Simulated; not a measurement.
# Ag2Sn2Sr2, a composed functional: a self-consistent calculation at fixed positions

Program: an electronic-structure code (development build), plane waves with its own PAW datasets. The cell is a known structure type with other elements put in, at an estimated volume. It was generated, and needn't be a real material.

## Input

Lengths are in Å, energies in eV and positions fractional. Keys for the starting density, mixing and convergence are left out.

```yaml
crystal:
  lattice:
    - [2.339708, 4.05249, 0.0]
    - [-2.339708, 4.05249, 0.0]
    - [0.0, 0.0, 8.384035]
  atoms:
    - { symbol: Ag, position: [0.0, 0.0, 0.0] }
    - { symbol: Ag, position: [0.0, 0.0, 0.5] }
    - { symbol: Sn, position: [0.3333, 0.3334, 0.75] }
    - { symbol: Sn, position: [0.6666, 0.6667, 0.25] }
    - { symbol: Sr, position: [0.3333, 0.3334, 0.25] }
    - { symbol: Sr, position: [0.6666, 0.6667, 0.75] }
kpoints:
  mp_grid: { grid: [3, 3, 1], shift: [0, 0, 0] }
magnetization:
  spin_polarized: false
scf:
  occupations: { method: fermi_dirac }
hamiltonian:
  pseudopotentials: { kind: paw }
  xc:
    exchange: pbe
    correlation: pbe
    exx: { coeff: 0.133, omega: 0.14 }
basis:
  ecutwfc: 420
```

## Result

The hybrid ran on the mesh above. Its free energy and density were then corrected to a 5×5×2 mesh, by adding the change that a PBE run showed between the two meshes.

- Free energy: -34324.9216 eV per cell, -5720.8203 eV per atom (its zero depends on the PAW datasets)
- Valence electrons: 86
- k-points at the start of the run: 4
- Spin: not polarised

Electrons near each atom are the smooth valence density's integral over a sphere (radii in Å: Ag 1.40, Sn 1.40, Sr 1.40). The spheres may overlap, only waves up to 11 Å⁻¹ are summed, and the values aren't ionic charges.

| Atom | Electrons |
|---|---|
| Ag 1 | 17.94 |
| Ag 2 | 17.94 |
| Sn 3 | 12.42 |
| Sn 4 | 12.42 |
| Sr 5 | 8.34 |
| Sr 6 | 8.34 |

Long-wave Fourier components of the smooth valence density, as its integral over the cell times exp(-iG·r), in electrons:

| h k l | d, Å | Re | Im |
|---|---|---|---|
| 0 0 2 | 4.192 | -3.08 | 0.00 |
| 0 1 0 | 4.053 | 13.8 | 0.01 |
| 1 0 0 | 4.053 | 13.8 | -0.01 |
| 1 1 0 | 4.053 | 13.8 | 0.00 |
| 0 1 1 | 3.649 | 6.65 | 0.00 |
| 0 1 -1 | 3.649 | -6.65 | 0.00 |
| 1 0 1 | 3.649 | 6.65 | 0.00 |
| 1 0 -1 | 3.649 | -6.65 | 0.00 |
| 1 1 1 | 3.649 | -6.65 | 0.00 |
| 1 1 -1 | 3.649 | 6.65 | 0.00 |
| 0 1 2 | 2.914 | 37.1 | 0.00 |
| 0 1 -2 | 2.914 | 37.1 | 0.00 |
| 1 0 2 | 2.914 | 37.1 | 0.00 |
| 1 0 -2 | 2.914 | 37.1 | 0.00 |

This state isn't known to be the ground state.
